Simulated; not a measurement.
# BGeSc3, PBE: a self-consistent calculation at fixed positions

Program: an electronic-structure code (development build), plane waves with its own PAW datasets. The cell is a known structure type with other elements put in, then strained and with its atoms displaced. It was generated, and needn't be a real material.

## Input

Lengths are in Å, energies in eV and positions fractional. Keys for the starting density, mixing and convergence are left out.

```yaml
crystal:
  lattice:
    - [4.223532, -0.048511, 0.010508]
    - [-0.048511, 4.393552, 0.023413]
    - [0.010508, 0.023413, 4.611852]
  atoms:
    - { symbol: B, position: [0.510922, 0.465192, 0.494512] }
    - { symbol: Ge, position: [0.004884, 0.002611, 0.994861] }
    - { symbol: Sc, position: [0.0088, 0.52346, 0.523797] }
    - { symbol: Sc, position: [0.481656, 0.012851, 0.517329] }
    - { symbol: Sc, position: [0.511802, 0.500377, 0.982437] }
kpoints:
  mp_grid: { grid: [4, 4, 4], shift: [0.5, 0.0, 0.5] }
magnetization:
  spin_polarized: false
scf:
  occupations: { method: fermi_dirac }
  lower_state_search: "off"
hamiltonian:
  pseudopotentials: { kind: paw }
  xc: pbe
basis:
  ecutwfc: 420
```

## Result

- Free energy: -10860.0149 eV per cell, -2172.0030 eV per atom (its zero depends on the PAW datasets)
- Energy extrapolated to zero smearing: -10859.9945 eV per cell
- Valence electrons: 50
- k-points at the start of the run: 32
- Spin: not polarised

Electrons near each atom are the smooth valence density's integral over a sphere (radii in Å: B 1.15, Ge 1.40, Sc 1.40). The spheres may overlap, only waves up to 11 Å⁻¹ are summed, and the values aren't ionic charges.

| Atom | Electrons |
|---|---|
| B 1 | 3.27 |
| Ge 2 | 12.93 |
| Sc 3 | 9.95 |
| Sc 4 | 9.94 |
| Sc 5 | 9.73 |

Long-wave Fourier components of the smooth valence density, as its integral over the cell times exp(-iG·r), in electrons:

| h k l | d, Å | Re | Im |
|---|---|---|---|
| 0 0 1 | 4.612 | 1.03 | 3.43 |
| 0 1 0 | 4.393 | 1.15 | -0.17 |
| 1 0 0 | 4.223 | 1.13 | -0.97 |
| 0 1 1 | 3.197 | 5.02 | -0.81 |
| 0 1 -1 | 3.164 | 5.19 | 0.45 |
| 1 0 1 | 3.122 | 5.29 | 1.07 |
| 1 0 -1 | 3.107 | 5.07 | 1.26 |
| 1 -1 0 | 3.079 | 5.12 | -2.94 |
| 1 1 0 | 3.010 | 5.04 | 0.38 |
| 1 -1 -1 | 2.565 | 23.6 | 1.93 |
| 1 -1 1 | 2.556 | 24.0 | 0.84 |
| 1 1 1 | 2.533 | 23.5 | -2.43 |
| 1 1 -1 | 2.509 | 23.4 | -1.35 |
| 0 0 2 | 2.306 | 23.2 | -0.94 |

This state isn't known to be the ground state.
